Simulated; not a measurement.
# HoH3, r2SCAN: a self-consistent calculation at fixed positions

Program: an electronic-structure code (development build), plane waves with its own PAW datasets. The system is an isolated atom, molecule or cluster in a periodic box.

## Input

Lengths are in Å, energies in eV and positions fractional. Keys for the starting density, mixing and convergence are left out.

```yaml
crystal:
  lattice:
    - [10.826439, 0.0, 0.0]
    - [0.0, 11.153529, 0.0]
    - [0.0, 0.0, 7.746062]
  atoms:
    - { symbol: Ho, position: [0.541582047, 0.510718932, 0.495980214], spin: 4 }
    - { symbol: H, position: [0.625826956, 0.332720685, 0.479083402] }
    - { symbol: H, position: [0.342772876, 0.526069927, 0.489946478] }
    - { symbol: H, position: [0.657227124, 0.667279315, 0.520916598] }
kpoints:
  mp_grid: { grid: [1, 1, 1], shift: [0.0, 0.0, 0.0] }
magnetization:
  spin_polarized: true
scf:
  occupations: { method: cold, width: 0.0536 }
hamiltonian:
  pseudopotentials: { kind: paw }
  xc: r2scan
basis:
  ecutwfc: 500
```

## Result

- Free energy: -11376.9704 eV per cell, -2844.2426 eV per atom (its zero depends on the PAW datasets)
- Energy extrapolated to zero smearing: -11376.9704 eV per cell
- Valence electrons: 24
- k-points at the start of the run: 1
- Spin: collinear
- Total spin moment of the cell: about 4.0 μB

Electrons near each atom are the smooth valence density's integral over a sphere (radii in Å: Ho 1.40, H 0.66). The spheres may overlap, only waves up to 11 Å⁻¹ are summed, and the values aren't ionic charges. The spin moments are the program's own, from other spheres that don't overlap.

| Atom | Electrons | Spin moment, μB |
|---|---|---|
| Ho 1 | 18.58 | 3.82 |
| H 2 | 0.61 | 0.02 |
| H 3 | 0.61 | 0.01 |
| H 4 | 0.61 | 0.02 |

Long-wave Fourier components of the smooth valence density, as its integral over the cell times exp(-iG·r), in electrons:

| h k l | d, Å | Re | Im |
|---|---|---|---|
| 0 1 0 | 11.153 | -21.7 | 1.50 |
| 1 0 0 | 10.826 | -20.8 | 5.87 |
| 1 1 0 | 7.769 | 19.0 | -5.82 |
| 1 -1 0 | 7.769 | 19.5 | -3.54 |
| 0 0 1 | 7.746 | -22.4 | -0.55 |
| 0 1 1 | 6.362 | 20.1 | -0.88 |
| 0 1 -1 | 6.362 | 20.6 | -1.94 |
| 1 0 1 | 6.300 | 19.6 | -4.98 |
| 1 0 -1 | 6.300 | 19.5 | -5.99 |
| 0 2 0 | 5.577 | 17.1 | -2.70 |
| 1 1 1 | 5.485 | -17.8 | 4.83 |
| 1 1 -1 | 5.485 | -18.0 | 6.21 |
| 1 -1 1 | 5.485 | -18.6 | 3.08 |
| 1 -1 -1 | 5.485 | -18.2 | 3.61 |

This state isn't known to be the ground state.
